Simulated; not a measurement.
# Rh3Ta, a composed functional: a self-consistent calculation at fixed positions

Program: an electronic-structure code (development build), plane waves with its own PAW datasets. The cell is a known structure type with other elements put in, at an estimated volume. It was generated, and needn't be a real material.

## Input

Lengths are in Å, energies in eV and positions fractional. Keys for the starting density, mixing and convergence are left out.

```yaml
crystal:
  lattice:
    - [0.0, 3.783289, 0.0]
    - [3.783289, 0.0, 0.0]
    - [1.891644, 1.891644, -3.889572]
  atoms:
    - { symbol: Rh, position: [0.75, 0.25, 0.5] }
    - { symbol: Rh, position: [0.25, 0.75, 0.5] }
    - { symbol: Ta, position: [0.0, 0.0, 0.0] }
    - { symbol: Rh, position: [0.5, 0.5, 0.0] }
kpoints:
  mp_grid: { grid: [3, 3, 3], shift: [0, 0, 0] }
magnetization:
  spin_polarized: false
scf:
  occupations: { method: cold, width: 0.0539 }
hamiltonian:
  pseudopotentials: { kind: paw }
  xc: { preset: r2scan0, exx: 0.39 }
basis:
  ecutwfc: 500
```

## Result

The hybrid ran on the mesh above. Its free energy and density were then corrected to a 5×5×5 mesh, by adding the change that an r2SCAN run showed between the two meshes.

- Free energy: -29178.2483 eV per cell, -7294.5621 eV per atom (its zero depends on the PAW datasets)
- Valence electrons: 64
- k-points at the start of the run: 6
- Spin: not polarised

Electrons near each atom are the smooth valence density's integral over a sphere (radii in Å: Rh 1.40, Ta 1.40). The spheres may overlap, only waves up to 11 Å⁻¹ are summed, and the values aren't ionic charges.

| Atom | Electrons |
|---|---|
| Rh 1 | 16.70 |
| Rh 2 | 16.70 |
| Ta 3 | 11.28 |
| Rh 4 | 16.66 |

Long-wave Fourier components of the smooth valence density, as the integral over the cell of the density times exp(-iG·r), in electrons:

| h k l | d, Å | Re | Im |
|---|---|---|---|
| 0 0 1 | 3.890 | -4.57 | 0.00 |
| 0 1 0 | 3.402 | -4.38 | 0.00 |
| 0 1 1 | 3.402 | -4.38 | 0.00 |
| 1 0 0 | 3.402 | -4.38 | 0.00 |
| 1 0 1 | 3.402 | -4.38 | 0.00 |
| 1 1 1 | 2.675 | -4.04 | 0.00 |
| 1 -1 0 | 2.675 | -4.04 | 0.00 |
| 1 1 0 | 2.204 | 26.9 | 0.00 |
| 1 1 2 | 2.204 | 26.9 | 0.00 |
| 1 -1 1 | 2.204 | 26.9 | 0.00 |
| 1 -1 -1 | 2.204 | 26.9 | 0.00 |
| 0 1 2 | 2.139 | -3.53 | 0.00 |
| 0 1 -1 | 2.139 | -3.53 | 0.00 |
| 1 0 2 | 2.139 | -3.53 | 0.00 |

This state isn't known to be the ground state.
